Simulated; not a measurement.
# Cs3GeF6, a composed functional: a self-consistent calculation at fixed positions

Program: an electronic-structure code (development build), plane waves with its own PAW datasets. The cell is a known structure type with other elements put in, at an estimated volume. It was generated, and needn't be a real material.

## Input

Lengths are in Å, energies in eV and positions fractional. Keys for the starting density, mixing and convergence are left out.

```yaml
crystal:
  lattice:
    - [0.0, 4.675319, 4.675319]
    - [4.675319, 0.0, 4.675319]
    - [4.675319, 4.675319, 0.0]
  atoms:
    - { symbol: Cs, position: [0.75, 0.75, 0.75] }
    - { symbol: Cs, position: [0.25, 0.25, 0.25] }
    - { symbol: Cs, position: [0.0, 0.0, 0.0] }
    - { symbol: Ge, position: [0.5, 0.5, 0.5] }
    - { symbol: F, position: [0.2965, 0.7035, 0.7035] }
    - { symbol: F, position: [0.7035, 0.2965, 0.7035] }
    - { symbol: F, position: [0.7035, 0.2965, 0.2965] }
    - { symbol: F, position: [0.2965, 0.7035, 0.2965] }
    - { symbol: F, position: [0.7035, 0.7035, 0.2965] }
    - { symbol: F, position: [0.2965, 0.2965, 0.7035] }
kpoints:
  mp_grid: { grid: [4, 4, 4], shift: [0.0, 0.0, 0.0] }
magnetization:
  spin_polarized: false
scf:
  occupations: { method: fermi_dirac }
  lower_state_search: "off"
hamiltonian:
  pseudopotentials: { kind: paw }
  xc: { exchange: r2scan, correlation: pbe }
basis:
  ecutwfc: 500
```

## Result

- Free energy: -26226.4398 eV per cell, -2622.6440 eV per atom (its zero depends on the PAW datasets)
- Energy extrapolated to zero smearing: -26226.3825 eV per cell
- Valence electrons: 83
- k-points at the start of the run: 8
- Spin: not polarised

Electrons near each atom are the smooth valence density's integral over a sphere (radii in Å: Cs 1.40, Ge 1.40, F 0.96). The spheres may overlap, only waves up to 11 Å⁻¹ are summed, and the values aren't ionic charges.

| Atom | Electrons |
|---|---|
| Cs 1 | 6.69 |
| Cs 2 | 6.69 |
| Cs 3 | 6.75 |
| Ge 4 | 14.10 |
| F 5 | 6.77 |
| F 6 | 6.77 |
| F 7 | 6.77 |
| F 8 | 6.77 |
| F 9 | 6.77 |
| F 10 | 6.77 |

Long-wave Fourier components of the smooth valence density, as its integral over the cell times exp(-iG·r), in electrons:

| h k l | d, Å | Re | Im |
|---|---|---|---|
| 0 0 1 | 5.399 | -17.2 | 0.00 |
| 0 1 0 | 5.399 | -17.2 | 0.00 |
| 1 0 0 | 5.399 | -17.2 | 0.00 |
| 1 1 1 | 5.399 | -17.2 | 0.00 |
| 0 1 1 | 4.675 | 21.1 | 0.00 |
| 1 0 1 | 4.675 | 21.1 | 0.00 |
| 1 1 0 | 4.675 | 21.1 | 0.00 |
| 0 1 -1 | 3.306 | 12.9 | 0.00 |
| 1 0 -1 | 3.306 | 12.9 | 0.00 |
| 1 1 2 | 3.306 | 12.9 | 0.00 |
| 1 2 1 | 3.306 | 12.9 | 0.00 |
| 1 -1 0 | 3.306 | 12.9 | 0.00 |
| 2 1 1 | 3.306 | 12.9 | 0.00 |
| 1 1 -1 | 2.819 | -4.47 | 0.00 |

This state isn't known to be the ground state.
